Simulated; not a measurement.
# V8Gd2, PBE: a self-consistent calculation at fixed positions

Program: an electronic-structure code (development build), plane waves with its own PAW datasets. The cell is a known structure type with other elements put in, at an estimated volume. It was generated, and needn't be a real material.

## Input

Lengths are in Å, energies in eV and positions fractional. Keys for the starting density, mixing and convergence are left out.

```yaml
crystal:
  lattice:
    - [0.0, 4.29586326, 0.0]
    - [5.02461784, -2.14793163, 0.0]
    - [-1.57010923, 2.14793163, -7.55923623]
  atoms:
    - { symbol: V, position: [0.1536, 0.9606, 0.6534] }
    - { symbol: V, position: [0.8464, 0.0394, 0.3466] }
    - { symbol: V, position: [0.4227, 0.2696, 0.4242] }
    - { symbol: V, position: [0.5773, 0.7304, 0.5758] }
    - { symbol: V, position: [0.4382, 0.773, 0.8966] }
    - { symbol: V, position: [0.5618, 0.227, 0.1034] }
    - { symbol: Gd, position: [0.1651, 0.6234, 0.2932] }
    - { symbol: Gd, position: [0.8349, 0.3766, 0.7068] }
    - { symbol: V, position: [0.1546, 0.2579, 0.9487] }
    - { symbol: V, position: [0.8454, 0.7421, 0.0513] }
kpoints:
  mp_grid: { grid: [5, 4, 3], shift: [0.5, 0.0, 0.0] }
magnetization:
  spin_polarized: true
scf:
  occupations: { method: fermi_dirac }
hamiltonian:
  pseudopotentials: { kind: paw }
  xc: pbe
basis:
  ecutwfc: 420
```

## Result

- Free energy: -41958.4166 eV per cell, -4195.8417 eV per atom (its zero depends on the PAW datasets)
- Energy extrapolated to zero smearing: -41958.1466 eV per cell
- Valence electrons: 140
- k-points at the start of the run: 31
- Spin: collinear
- Total spin moment of the cell: about 12.8 μB

Electrons near each atom are the smooth valence density's integral over a sphere (radii in Å: V 1.40, Gd 1.40). The spheres may overlap, only waves up to 11 Å⁻¹ are summed, and the values aren't ionic charges. The spin moments are the program's own, from other spheres that don't overlap.

| Atom | Electrons | Spin moment, μB |
|---|---|---|
| V 1 | 12.44 | -0.01 |
| V 2 | 12.44 | -0.01 |
| V 3 | 12.60 | -0.24 |
| V 4 | 12.60 | -0.24 |
| V 5 | 12.39 | -0.12 |
| V 6 | 12.39 | -0.12 |
| Gd 7 | 16.02 | 6.96 |
| Gd 8 | 16.02 | 6.96 |
| V 9 | 12.36 | -0.24 |
| V 10 | 12.36 | -0.24 |

Long-wave Fourier components of the smooth valence density, as its integral over the cell times exp(-iG·r), in electrons:

| h k l | d, Å | Re | Im |
|---|---|---|---|
| 0 0 1 | 7.559 | -1.85 | 0.00 |
| 0 1 0 | 4.920 | 0.03 | 0.00 |
| 0 1 -1 | 4.570 | -1.48 | 0.00 |
| 1 0 0 | 3.888 | -0.42 | 0.00 |
| 1 -1 1 | 3.888 | -0.42 | 0.00 |
| 0 1 1 | 3.786 | -3.96 | 0.00 |
| 0 0 2 | 3.780 | 3.86 | 0.00 |
| 1 0 1 | 3.736 | -0.58 | 0.00 |
| 1 -1 0 | 3.736 | -0.58 | 0.00 |
| 0 1 -2 | 3.344 | 2.38 | 0.00 |
| 1 0 -1 | 3.233 | 3.25 | 0.00 |
| 1 -1 2 | 3.233 | 3.25 | 0.00 |
| 1 0 2 | 2.987 | -0.45 | 0.00 |
| 1 -1 -1 | 2.987 | -0.45 | 0.00 |

This state isn't known to be the ground state.
